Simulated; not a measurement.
# As4BrO6K, PBE: a self-consistent calculation at fixed positions

Program: an electronic-structure code (development build), plane waves with its own PAW datasets. The cell is strained, with displaced atoms. It was generated, and needn't be a real material.

## Input

Lengths are in Å, energies in eV and positions fractional. Keys for the starting density, mixing and convergence are left out.

```yaml
crystal:
  lattice:
    - [2.822374, 4.725207, -0.053806]
    - [-2.625389, 4.611478, -0.094842]
    - [0.069979, -0.146354, 9.210575]
  atoms:
    - { symbol: As, position: [0.291239, 0.39626, 0.198269] }
    - { symbol: As, position: [0.681091, 0.659348, 0.221874] }
    - { symbol: As, position: [0.349907, 0.353128, 0.788248] }
    - { symbol: As, position: [0.636175, 0.68617, 0.802634] }
    - { symbol: Br, position: [0.988369, 0.050541, 0.006111] }
    - { symbol: O, position: [0.514927, 0.503914, 0.296323] }
    - { symbol: O, position: [0.533575, 0.966542, 0.328121] }
    - { symbol: O, position: [0.999258, 0.516928, 0.359453] }
    - { symbol: O, position: [0.980434, 0.510937, 0.641546] }
    - { symbol: O, position: [0.504925, 0.96149, 0.674829] }
    - { symbol: O, position: [0.519407, 0.525577, 0.687803] }
    - { symbol: K, position: [0.92008, 0.04659, 0.505795] }
kpoints:
  mp_grid: { grid: [4, 4, 2], shift: [0.5, 0.0, 0.0] }
magnetization:
  spin_polarized: false
scf:
  occupations: { method: fermi_dirac }
  lower_state_search: "off"
hamiltonian:
  pseudopotentials: { kind: paw }
  xc: pbe
basis:
  ecutwfc: 420
```

## Result

- Free energy: -27145.9021 eV per cell, -2262.1585 eV per atom (its zero depends on the PAW datasets)
- Energy extrapolated to zero smearing: -27145.9021 eV per cell
- Valence electrons: 112
- k-points at the start of the run: 16
- Spin: not polarised

Electrons near each atom are the smooth valence density's integral over a sphere (radii in Å: As 1.40, Br 1.40, O 0.95, K 1.40). The spheres may overlap, only waves up to 11 Å⁻¹ are summed, and the values aren't ionic charges.

| Atom | Electrons |
|---|---|
| As 1 | 14.03 |
| As 2 | 15.51 |
| As 3 | 13.98 |
| As 4 | 15.21 |
| Br 5 | 6.00 |
| O 6 | 5.87 |
| O 7 | 5.68 |
| O 8 | 5.53 |
| O 9 | 5.41 |
| O 10 | 5.66 |
| O 11 | 5.85 |
| K 12 | 7.81 |

Long-wave Fourier components of the smooth valence density, as its integral over the cell times exp(-iG·r), in electrons:

| h k l | d, Å | Re | Im |
|---|---|---|---|
| 0 0 1 | 9.206 | -3.70 | -0.30 |
| 1 0 0 | 4.790 | -23.1 | 5.52 |
| 1 1 0 | 4.663 | -19.8 | -1.17 |
| 0 1 0 | 4.617 | -27.9 | 5.28 |
| 0 0 2 | 4.603 | -45.9 | -0.07 |
| 1 0 -1 | 4.254 | -6.25 | 0.95 |
| 1 0 1 | 4.245 | -4.69 | -11.3 |
| 1 1 -1 | 4.215 | -0.84 | -2.53 |
| 0 1 -1 | 4.177 | -5.17 | -4.78 |
| 1 1 1 | 4.107 | 2.77 | 1.62 |
| 0 1 1 | 4.079 | -2.73 | 3.26 |
| 1 1 -2 | 3.330 | 21.9 | 2.64 |
| 1 0 -2 | 3.323 | 39.4 | 5.65 |
| 1 0 2 | 3.315 | 32.4 | -2.23 |

This state isn't known to be the ground state.
